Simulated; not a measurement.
# Sb2Mn2Pd4, a composed functional: a self-consistent calculation at fixed positions

Program: an electronic-structure code (development build), plane waves with its own PAW datasets. The cell is disordered. It was generated, and needn't be a real material.

## Input

Lengths are in Å, energies in eV and positions fractional. Keys for the starting density, mixing and convergence are left out.

```yaml
crystal:
  lattice:
    - [4.755784, -0.2433, 0.603018]
    - [-0.949459, 5.324254, 0.466811]
    - [-0.263817, -0.533799, 5.847334]
  atoms:
    - { symbol: Sb, position: [0.844619, 0.345651, 0.79844] }
    - { symbol: Sb, position: [0.403406, 0.568416, 0.769926] }
    - { symbol: Mn, position: [0.46541, 0.019484, 0.073459] }
    - { symbol: Mn, position: [0.213448, 0.163855, 0.518849] }
    - { symbol: Pd, position: [0.673112, 0.469763, 0.320337] }
    - { symbol: Pd, position: [0.944504, 0.863813, 0.928702] }
    - { symbol: Pd, position: [0.657433, 0.933629, 0.473673] }
    - { symbol: Pd, position: [0.197766, 0.53412, 0.198615] }
kpoints:
  mp_grid: { grid: [4, 4, 3], shift: [0.0, 0.5, 0.5] }
magnetization:
  spin_polarized: false
scf:
  occupations: { method: cold, width: 0.2512 }
  lower_state_search: "off"
hamiltonian:
  pseudopotentials: { kind: paw }
  xc: { exchange: r2scan, correlation: pbe }
basis:
  ecutwfc: 500
```

## Result

- Free energy: -48738.7552 eV per cell, -6092.3444 eV per atom (its zero depends on the PAW datasets)
- Energy extrapolated to zero smearing: -48738.7729 eV per cell
- Valence electrons: 132
- k-points at the start of the run: 24
- Spin: not polarised

Electrons near each atom are the smooth valence density's integral over a sphere (radii in Å: Sb 1.40, Mn 1.40, Pd 1.40). The spheres may overlap, only waves up to 11 Å⁻¹ are summed, and the values aren't ionic charges.

| Atom | Electrons |
|---|---|
| Sb 1 | 13.27 |
| Sb 2 | 13.29 |
| Mn 3 | 14.18 |
| Mn 4 | 14.26 |
| Pd 5 | 17.36 |
| Pd 6 | 17.23 |
| Pd 7 | 17.27 |
| Pd 8 | 17.37 |

Long-wave Fourier components of the smooth valence density, as the integral over the cell of the density times exp(-iG·r), in electrons:

| h k l | d, Å | Re | Im |
|---|---|---|---|
| 0 0 1 | 5.855 | 0.95 | -5.01 |
| 0 1 0 | 5.303 | -4.33 | 0.49 |
| 1 0 0 | 4.673 | -8.83 | 4.57 |
| 0 1 1 | 3.976 | 0.09 | 19.8 |
| 1 -1 0 | 3.949 | 1.60 | 7.10 |
| 0 1 -1 | 3.886 | -2.63 | 5.60 |
| 1 0 1 | 3.820 | 7.24 | 5.54 |
| 1 0 -1 | 3.505 | 13.6 | -15.4 |
| 1 -1 1 | 3.364 | -19.1 | 1.47 |
| 1 -1 -1 | 3.190 | -8.15 | -17.2 |
| 1 1 0 | 3.185 | -5.50 | 5.15 |
| 0 0 2 | 2.927 | 2.13 | 11.1 |
| 1 1 1 | 2.889 | 15.5 | 27.9 |
| 1 1 -1 | 2.715 | 4.02 | 1.67 |

This state isn't known to be the ground state. Spin polarisation was switched off, and a magnetic state may lie much lower.
